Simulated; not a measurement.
# YRu2Ge2, HSE06: a self-consistent calculation at fixed positions

Program: an electronic-structure code (development build), plane waves with its own PAW datasets. The cell is strained, with displaced atoms. It was generated, and needn't be a real material.

## Input

Lengths are in Å, energies in eV and positions fractional. Keys for the starting density, mixing and convergence are left out.

```yaml
crystal:
  lattice:
    - [0.002676, 4.225093, 0.010951]
    - [4.262047, 0.002676, -0.06834]
    - [2.211919, 2.101135, -4.932076]
  atoms:
    - { symbol: "Y", position: [0.992546, 0.988557, 0.002423] }
    - { symbol: Ru, position: [0.755678, 0.249612, 0.503915], spin: 2.0 }
    - { symbol: Ru, position: [0.243814, 0.749649, 0.500406], spin: 2.0 }
    - { symbol: Ge, position: [0.37441, 0.364047, 0.27064] }
    - { symbol: Ge, position: [0.635985, 0.629876, 0.743968] }
kpoints:
  mp_grid: { grid: [3, 3, 2], shift: [0, 0, 0] }
magnetization:
  spin_polarized: true
scf:
  occupations: { method: fermi_dirac }
hamiltonian:
  pseudopotentials: { kind: paw }
  xc: hse06
basis:
  ecutwfc: 420
```

## Result

The hybrid ran on the mesh above. Its free energy and density were then corrected to a 5×5×4 mesh, by adding the change that a PBE run showed between the two meshes.

- Free energy: -24207.3927 eV per cell, -4841.4785 eV per atom (its zero depends on the PAW datasets)
- Valence electrons: 71
- k-points at the start of the run: 10
- Spin: collinear, with every site's spin moment under 0.01 μB

Electrons near each atom are the smooth valence density's integral over a sphere (radii in Å: Y 1.40, Ru 1.40, Ge 1.40). The spheres may overlap, only waves up to 11 Å⁻¹ are summed, and the values aren't ionic charges.

| Atom | Electrons |
|---|---|
| Y 1 | 8.72 |
| Ru 2 | 15.46 |
| Ru 3 | 15.45 |
| Ge 4 | 13.59 |
| Ge 5 | 13.53 |

Long-wave Fourier components of the smooth valence density, as its integral over the cell times exp(-iG·r), in electrons:

| h k l | d, Å | Re | Im |
|---|---|---|---|
| 0 0 1 | 4.901 | -20.5 | 0.33 |
| 0 1 1 | 3.954 | -8.05 | 0.79 |
| 1 0 0 | 3.887 | -7.37 | 0.81 |
| 1 0 1 | 3.873 | -9.18 | 1.39 |
| 0 1 0 | 3.862 | -8.06 | 0.20 |
| 1 1 1 | 3.002 | 5.07 | -0.43 |
| 1 -1 0 | 2.998 | 5.10 | -1.13 |
| 0 1 2 | 2.634 | 18.0 | -0.83 |
| 1 0 -1 | 2.591 | 17.8 | 0.44 |
| 1 -1 -1 | 2.588 | 19.6 | 0.19 |
| 1 1 2 | 2.582 | 19.4 | 0.15 |
| 1 0 2 | 2.578 | 19.1 | -1.69 |
| 0 1 -1 | 2.553 | 17.9 | 1.26 |
| 1 1 0 | 2.539 | 18.8 | 0.59 |

This state isn't known to be the ground state.
